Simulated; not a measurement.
# Os2CeSi2, PBE: a self-consistent calculation at fixed positions

Program: an electronic-structure code (development build), plane waves with its own PAW datasets. The cell is a known structure type with other elements put in, then strained and with its atoms displaced. It was generated, and needn't be a real material.

## Input

Lengths are in Å, energies in eV and positions fractional. Keys for the starting density, mixing and convergence are left out.

```yaml
crystal:
  lattice:
    - [-0.029911, 4.232794, -0.003494]
    - [4.257927, -0.029911, 0.030067]
    - [2.079073, 2.105501, -4.802084]
  atoms:
    - { symbol: Os, position: [0.744063, 0.243689, 0.507024] }
    - { symbol: Os, position: [0.251282, 0.751168, 0.499823] }
    - { symbol: Ce, position: [0.982104, 0.98578, 0.027226] }
    - { symbol: Si, position: [0.379139, 0.377438, 0.252451] }
    - { symbol: Si, position: [0.623351, 0.619728, 0.760397] }
kpoints:
  mp_grid: { grid: [5, 5, 4], shift: [0.0, 0.0, 0.5] }
magnetization:
  spin_polarized: false
scf:
  occupations: { method: fermi_dirac }
  lower_state_search: "off"
hamiltonian:
  pseudopotentials: { kind: paw }
  xc: pbe
basis:
  ecutwfc: 420
```

## Result

- Free energy: -30619.7132 eV per cell, -6123.9426 eV per atom (its zero depends on the PAW datasets)
- Energy extrapolated to zero smearing: -30619.6272 eV per cell
- Valence electrons: 52
- k-points at the start of the run: 50
- Spin: not polarised

Electrons near each atom are the smooth valence density's integral over a sphere (radii in Å: Os 1.40, Ce 1.40, Si 1.40). The spheres may overlap, only waves up to 11 Å⁻¹ are summed, and the values aren't ionic charges.

| Atom | Electrons |
|---|---|
| Os 1 | 15.02 |
| Os 2 | 15.02 |
| Ce 3 | 9.35 |
| Si 4 | 4.02 |
| Si 5 | 3.95 |

Long-wave Fourier components of the smooth valence density, as its integral over the cell times exp(-iG·r), in electrons:

| h k l | d, Å | Re | Im |
|---|---|---|---|
| 0 0 1 | 4.815 | -17.5 | -0.84 |
| 0 1 0 | 3.914 | 4.35 | 0.58 |
| 1 0 1 | 3.877 | 3.85 | -0.25 |
| 0 1 1 | 3.873 | 3.83 | -0.45 |
| 1 0 0 | 3.873 | 3.26 | 0.75 |
| 1 -1 0 | 3.023 | -11.6 | 0.10 |
| 1 1 1 | 2.981 | -11.5 | -0.13 |
| 0 1 -1 | 2.581 | 3.39 | 0.88 |
| 1 -1 1 | 2.573 | 18.5 | -0.83 |
| 1 0 2 | 2.559 | 4.37 | -0.83 |
| 1 0 -1 | 2.556 | 4.64 | 0.96 |
| 1 -1 -1 | 2.547 | 18.1 | 0.92 |
| 0 1 2 | 2.546 | 3.63 | -0.86 |
| 1 1 0 | 2.545 | 18.1 | 1.10 |

This state isn't known to be the ground state.
